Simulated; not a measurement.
# Mo2Rh6, RPBE: a self-consistent calculation at fixed positions

Program: an electronic-structure code (development build), plane waves with its own PAW datasets. The cell is a known structure type with other elements put in, then strained and with its atoms displaced. It was generated, and needn't be a real material.

## Input

Lengths are in Å, energies in eV and positions fractional. Keys for the starting density, mixing and convergence are left out.

```yaml
crystal:
  lattice:
    - [5.331268, -0.091131, -0.06416]
    - [-2.744556, 4.627018, -0.010493]
    - [-0.051489, -0.039451, 4.279754]
  atoms:
    - { symbol: Mo, position: [0.316231, 0.638993, 0.252317], spin: 2, spin_axis: [0.3529, 0.72779, -0.58803] }
    - { symbol: Mo, position: [0.681125, 0.312142, 0.716852], spin: 2, spin_axis: [0.64699, -0.70268, -0.29605] }
    - { symbol: Rh, position: [0.79825, 0.649367, 0.283866], spin: 1, spin_axis: [0.09272, 0.34228, -0.93501] }
    - { symbol: Rh, position: [0.179549, 0.850954, 0.746796], spin: 1, spin_axis: [0.81792, -0.52292, 0.23991] }
    - { symbol: Rh, position: [0.290701, 0.175462, 0.291535], spin: 1, spin_axis: [0.044, -0.99046, 0.13062] }
    - { symbol: Rh, position: [0.110412, 0.331127, 0.670461], spin: 1, spin_axis: [-0.33958, -0.71732, 0.60839] }
    - { symbol: Rh, position: [0.812731, 0.165903, 0.244779], spin: 1, spin_axis: [-0.18602, 0.03643, -0.98187] }
    - { symbol: Rh, position: [0.656135, 0.848811, 0.736512], spin: 1, spin_axis: [-0.956, -0.2817, 0.08186] }
kpoints:
  mp_grid: { grid: [4, 4, 4], shift: [0.5, 0.5, 0.5] }
magnetization:
  noncollinear: true
  spin_orbit: false
scf:
  occupations: { method: fermi_dirac }
hamiltonian:
  pseudopotentials: { kind: paw }
  xc: rpbe
basis:
  ecutwfc: 420
```

## Result

- Free energy: -48384.6229 eV per cell, -6048.0779 eV per atom (its zero depends on the PAW datasets)
- Energy extrapolated to zero smearing: -48384.5238 eV per cell
- Valence electrons: 130
- k-points at the start of the run: 64
- Spin: spinor wavefunctions, with every site's spin moment under 0.01 μB

Electrons near each atom are the smooth valence density's integral over a sphere (radii in Å: Mo 1.40, Rh 1.40). The spheres may overlap, only waves up to 11 Å⁻¹ are summed, and the values aren't ionic charges.

| Atom | Electrons |
|---|---|
| Mo 1 | 13.21 |
| Mo 2 | 13.42 |
| Rh 3 | 16.77 |
| Rh 4 | 16.72 |
| Rh 5 | 16.97 |
| Rh 6 | 17.44 |
| Rh 7 | 17.15 |
| Rh 8 | 16.89 |

Long-wave Fourier components of the smooth valence density, as its integral over the cell times exp(-iG·r), in electrons:

| h k l | d, Å | Re | Im |
|---|---|---|---|
| 1 -1 0 | 4.676 | -0.94 | 6.85 |
| 0 1 0 | 4.579 | 3.61 | -4.46 |
| 1 0 0 | 4.537 | 5.96 | 2.65 |
| 0 0 1 | 4.278 | -16.0 | -1.16 |
| 1 -1 -1 | 3.175 | 0.37 | 8.62 |
| 1 0 -1 | 3.161 | -5.49 | 1.01 |
| 0 1 -1 | 3.156 | 9.35 | -0.97 |
| 1 -1 1 | 3.138 | -7.89 | -9.97 |
| 0 1 1 | 3.097 | -3.47 | 11.9 |
| 1 0 1 | 3.067 | 0.08 | 3.49 |
| 1 -2 0 | 2.689 | -6.70 | -3.62 |
| 2 -1 0 | 2.664 | -6.62 | -2.05 |
| 1 1 0 | 2.610 | -4.84 | -6.54 |
| 2 -2 0 | 2.338 | -25.9 | -7.63 |

This state isn't known to be the ground state.
